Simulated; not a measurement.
# Sr2S2Cu2F2, LDA: a self-consistent calculation at fixed positions

Program: an electronic-structure code (development build), plane waves with its own PAW datasets. The cell matches entry 1528746 of the Crystallography Open Database, at 1.036 times its volume per atom.

## Input

Lengths are in Å, energies in eV and positions fractional. Keys for the starting density, mixing and convergence are left out.

```yaml
crystal:
  lattice:
    - [4.002434, 0.0, 0.0]
    - [0.0, 4.002434, 0.0]
    - [0.0, 0.0, 8.760635]
  atoms:
    - { symbol: Sr, position: [0.25, 0.25, 0.1677] }
    - { symbol: Sr, position: [0.75, 0.75, 0.8323] }
    - { symbol: S, position: [0.25, 0.25, 0.6648] }
    - { symbol: S, position: [0.75, 0.75, 0.3352] }
    - { symbol: Cu, position: [0.25, 0.75, 0.0], spin: 1, spin_axis: [1.0, 0.0, 0.0] }
    - { symbol: Cu, position: [0.75, 0.25, 0.0], spin: 1, spin_axis: [-0.5, 0.86602, 0.0] }
    - { symbol: F, position: [0.25, 0.75, 0.5] }
    - { symbol: F, position: [0.75, 0.25, 0.5] }
kpoints:
  mp_grid: { grid: [5, 5, 2], shift: [0.0, 0.0, 0.5] }
magnetization:
  noncollinear: true
  spin_orbit: false
scf:
  occupations: { method: fermi_dirac }
hamiltonian:
  pseudopotentials: { kind: paw }
  xc: lda
basis:
  ecutwfc: 420
```

## Result

- Free energy: -23319.1966 eV per cell, -2914.8996 eV per atom (its zero depends on the PAW datasets)
- Energy extrapolated to zero smearing: -23319.0742 eV per cell
- Valence electrons: 84
- k-points at the start of the run: 6
- Spin: spinor wavefunctions
- Total spin moment of the cell: about (1.5, 2.6, 0.0) μB

Electrons near each atom are the smooth valence density's integral over a sphere (radii in Å: Sr 1.40, S 1.32, Cu 1.40, F 0.96). The spheres may overlap, only waves up to 11 Å⁻¹ are summed, and the values aren't ionic charges. The spin moments are the program's own, under a smooth weight round each atom that overlaps its neighbours', so an atom can show some of a neighbour's spin and they needn't add up to the total.

| Atom | Electrons | Spin moment (x, y, z), μB |
|---|---|---|
| Sr 1 | 8.39 | 0.02, 0.03, 0.00 |
| Sr 2 | 8.39 | 0.02, 0.03, 0.00 |
| S 3 | 4.86 | 0.33, 0.58, 0.00 |
| S 4 | 4.86 | 0.33, 0.58, 0.00 |
| Cu 5 | 18.73 | 0.03, 0.05, 0.00 |
| Cu 6 | 18.73 | 0.03, 0.05, 0.00 |
| F 7 | 6.51 | 0.20, 0.34, 0.00 |
| F 8 | 6.51 | 0.20, 0.34, 0.00 |

Long-wave Fourier components of the smooth valence density, as its integral over the cell times exp(-iG·r), in electrons:

| h k l | d, Å | Re | Im |
|---|---|---|---|
| 0 0 1 | 8.761 | 26.2 | 0.00 |
| 0 0 2 | 4.380 | 35.2 | 0.00 |
| 0 1 1 | 3.640 | -4.03 | 0.00 |
| 0 1 -1 | 3.640 | 4.03 | 0.00 |
| 1 0 1 | 3.640 | -4.03 | 0.00 |
| 1 0 -1 | 3.640 | 4.03 | 0.00 |
| 0 1 2 | 2.955 | -12.0 | 0.00 |
| 0 1 -2 | 2.955 | 12.0 | 0.00 |
| 1 0 2 | 2.955 | -12.0 | 0.00 |
| 1 0 -2 | 2.955 | 12.0 | 0.00 |
| 0 0 3 | 2.920 | 13.9 | 0.00 |
| 1 1 0 | 2.830 | 25.8 | 0.00 |
| 1 -1 0 | 2.830 | -25.8 | 0.00 |
| 1 1 1 | 2.693 | 15.4 | 0.00 |

This state isn't known to be the ground state.
